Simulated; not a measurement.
# ZrRh, r2SCAN: a self-consistent calculation at fixed positions

Program: an electronic-structure code (development build), plane waves with its own PAW datasets. The system is an isolated atom, molecule or cluster in a periodic box.

## Input

Lengths are in Å, energies in eV and positions fractional. Keys for the starting density, mixing and convergence are left out.

```yaml
crystal:
  lattice:
    - [11.292888, 0.0, 0.0]
    - [0.0, 12.262683, 0.0]
    - [0.0, 0.0, 10.088229]
  atoms:
    - { symbol: Zr, position: [0.57438957, 0.389373575, 0.54746844], spin: 2.0 }
    - { symbol: Rh, position: [0.42561043, 0.610626425, 0.45253156], spin: -3.0 }
kpoints:
  mp_grid: { grid: [1, 1, 1], shift: [0.0, 0.0, 0.0] }
magnetization:
  spin_polarized: true
scf:
  occupations: { method: gaussian, width: 0.0174 }
hamiltonian:
  pseudopotentials: { kind: paw }
  xc: r2scan
basis:
  ecutwfc: 500
```

## Result

- Free energy: -10600.6386 eV per cell, -5300.3193 eV per atom (its zero depends on the PAW datasets)
- Energy extrapolated to zero smearing: -10600.6386 eV per cell
- Valence electrons: 29
- k-points at the start of the run: 1
- Spin: collinear
- Total spin moment of the cell: about 1.0 μB

Electrons near each atom are the smooth valence density's integral over a sphere (radii in Å: Zr 1.40, Rh 1.40). The spheres may overlap, only waves up to 11 Å⁻¹ are summed, and the values aren't ionic charges. The spin moments are the program's own, from other spheres that don't overlap.

| Atom | Electrons | Spin moment, μB |
|---|---|---|
| Zr 1 | 9.87 | 2.08 |
| Rh 2 | 15.68 | -1.88 |

Long-wave Fourier components of the smooth valence density, as its integral over the cell times exp(-iG·r), in electrons:

| h k l | d, Å | Re | Im |
|---|---|---|---|
| 0 1 0 | 12.263 | -21.5 | 3.44 |
| 1 0 0 | 11.293 | -24.7 | -2.44 |
| 0 0 1 | 10.088 | -26.1 | -1.60 |
| 1 1 0 | 8.307 | 25.8 | -1.23 |
| 1 -1 0 | 8.307 | 10.8 | 4.91 |
| 0 1 1 | 7.791 | 24.2 | -2.10 |
| 0 1 -1 | 7.791 | 14.5 | -4.51 |
| 1 0 1 | 7.523 | 18.9 | 3.76 |
| 1 0 -1 | 7.523 | 25.7 | 0.92 |
| 1 1 1 | 6.413 | -25.0 | -0.37 |
| 1 1 -1 | 6.413 | -21.7 | 2.73 |
| 1 -1 1 | 6.413 | -3.04 | -5.29 |
| 1 -1 -1 | 6.413 | -16.4 | -4.13 |
| 0 2 0 | 6.131 | 4.71 | -5.24 |

This state isn't known to be the ground state.
